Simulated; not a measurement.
# Na2Sc2Te3Au, r2SCAN: a self-consistent calculation at fixed positions

Program: an electronic-structure code (development build), plane waves with its own PAW datasets. The cell is a crystal's, with a point defect. It was generated, and needn't be a real material.

## Input

Lengths are in Å, energies in eV and positions fractional. Keys for the starting density, mixing and convergence are left out.

```yaml
crystal:
  lattice:
    - [6.280246, 3.684687, -0.108998]
    - [-2.013231, 3.545803, 0.063142]
    - [-2.206463, 1.200096, 7.553605]
  atoms:
    - { symbol: Na, position: [0.968052, 0.024884, 0.976423] }
    - { symbol: Na, position: [0.522953, 0.500348, 0.033545] }
    - { symbol: Sc, position: [0.275443, 0.334408, 0.469246] }
    - { symbol: Sc, position: [0.697158, 0.722255, 0.484424] }
    - { symbol: Te, position: [0.105789, 0.680835, 0.726504] }
    - { symbol: Te, position: [0.592852, 0.120418, 0.743695] }
    - { symbol: Te, position: [0.378137, 0.902654, 0.280437] }
    - { symbol: Au, position: [0.877344, 0.356699, 0.271002] }
kpoints:
  mp_grid: { grid: [3, 5, 3], shift: [0.0, 0.0, 0.5] }
magnetization:
  spin_polarized: false
scf:
  occupations: { method: fermi_dirac }
  lower_state_search: "off"
hamiltonian:
  pseudopotentials: { kind: paw }
  xc: r2scan
basis:
  ecutwfc: 500
```

## Result

- Free energy: -41413.4543 eV per cell, -5176.6818 eV per atom (its zero depends on the PAW datasets)
- Energy extrapolated to zero smearing: -41413.3786 eV per cell
- Valence electrons: 107
- k-points at the start of the run: 23
- Spin: not polarised

Electrons near each atom are the smooth valence density's integral over a sphere (radii in Å: Na 1.40, Sc 1.40, Te 1.40, Au 1.40). The spheres may overlap, only waves up to 11 Å⁻¹ are summed, and the values aren't ionic charges.

| Atom | Electrons |
|---|---|
| Na 1 | 8.25 |
| Na 2 | 8.28 |
| Sc 3 | 9.51 |
| Sc 4 | 9.44 |
| Te 5 | 14.14 |
| Te 6 | 14.25 |
| Te 7 | 14.45 |
| Au 8 | 17.81 |

Long-wave Fourier components of the smooth valence density, as its integral over the cell times exp(-iG·r), in electrons:

| h k l | d, Å | Re | Im |
|---|---|---|---|
| 0 0 1 | 7.499 | -10.7 | -5.91 |
| 1 0 0 | 7.151 | -3.30 | 3.60 |
| 1 0 -1 | 5.744 | 1.39 | 3.63 |
| 1 0 1 | 4.747 | 5.42 | 4.46 |
| 0 1 1 | 3.964 | -2.50 | 3.45 |
| 0 1 0 | 3.903 | -1.17 | -2.19 |
| 0 0 2 | 3.749 | -18.3 | 7.01 |
| 1 0 -2 | 3.613 | -4.64 | -1.11 |
| 2 0 0 | 3.575 | 8.62 | 2.43 |
| 1 1 0 | 3.528 | 1.68 | -2.50 |
| 1 -1 -1 | 3.513 | -1.24 | -2.37 |
| 2 0 -1 | 3.493 | -18.6 | -6.28 |
| 1 1 1 | 3.422 | -18.2 | 1.94 |
| 1 -1 0 | 3.332 | -15.8 | -1.42 |

This state isn't known to be the ground state.
